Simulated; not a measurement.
# RhSc, PBEsol: a self-consistent calculation at fixed positions

Program: an electronic-structure code (development build), plane waves with its own PAW datasets. The cell is a known structure type with other elements put in, at an estimated volume. It was generated, and needn't be a real material.

## Input

Lengths are in Å, energies in eV and positions fractional. Keys for the starting density, mixing and convergence are left out.

```yaml
crystal:
  lattice:
    - [3.267379, 0.0, 0.0]
    - [0.0, 3.267379, 0.0]
    - [0.0, 0.0, 3.267379]
  atoms:
    - { symbol: Rh, position: [0.0, 0.0, 0.0] }
    - { symbol: Sc, position: [0.5, 0.5, 0.5] }
kpoints:
  mp_grid: { grid: [6, 6, 6], shift: [0.0, 0.0, 0.0] }
magnetization:
  spin_polarized: false
scf:
  occupations: { method: tetrahedron }
  lower_state_search: "off"
hamiltonian:
  pseudopotentials: { kind: paw }
  xc: pbesol
basis:
  ecutwfc: 420
```

## Result

- Free energy: -8451.9675 eV per cell, -4225.9838 eV per atom (its zero depends on the PAW datasets)
- Valence electrons: 28
- k-points at the start of the run: 20
- Spin: not polarised

Electrons near each atom are the smooth valence density's integral over a sphere (radii in Å: Rh 1.40, Sc 1.40). The spheres may overlap, only waves up to 11 Å⁻¹ are summed, and the values aren't ionic charges.

| Atom | Electrons |
|---|---|
| Rh 1 | 16.20 |
| Sc 2 | 9.67 |

Long-wave Fourier components of the smooth valence density, as its integral over the cell times exp(-iG·r), in electrons:

| h k l | d, Å | Re | Im |
|---|---|---|---|
| 0 0 1 | 3.267 | 4.70 | 0.00 |
| 0 1 0 | 3.267 | 4.70 | 0.00 |
| 1 0 0 | 3.267 | 4.70 | 0.00 |
| 0 1 1 | 2.310 | 13.0 | 0.00 |
| 0 1 -1 | 2.310 | 13.0 | 0.00 |
| 1 0 1 | 2.310 | 13.0 | 0.00 |
| 1 0 -1 | 2.310 | 13.0 | 0.00 |
| 1 1 0 | 2.310 | 13.0 | 0.00 |
| 1 -1 0 | 2.310 | 13.0 | 0.00 |
| 1 1 1 | 1.886 | 2.26 | 0.00 |
| 1 1 -1 | 1.886 | 2.26 | 0.00 |
| 1 -1 1 | 1.886 | 2.26 | 0.00 |
| 1 -1 -1 | 1.886 | 2.26 | 0.00 |
| 0 0 2 | 1.634 | 7.45 | 0.00 |

This state isn't known to be the ground state.
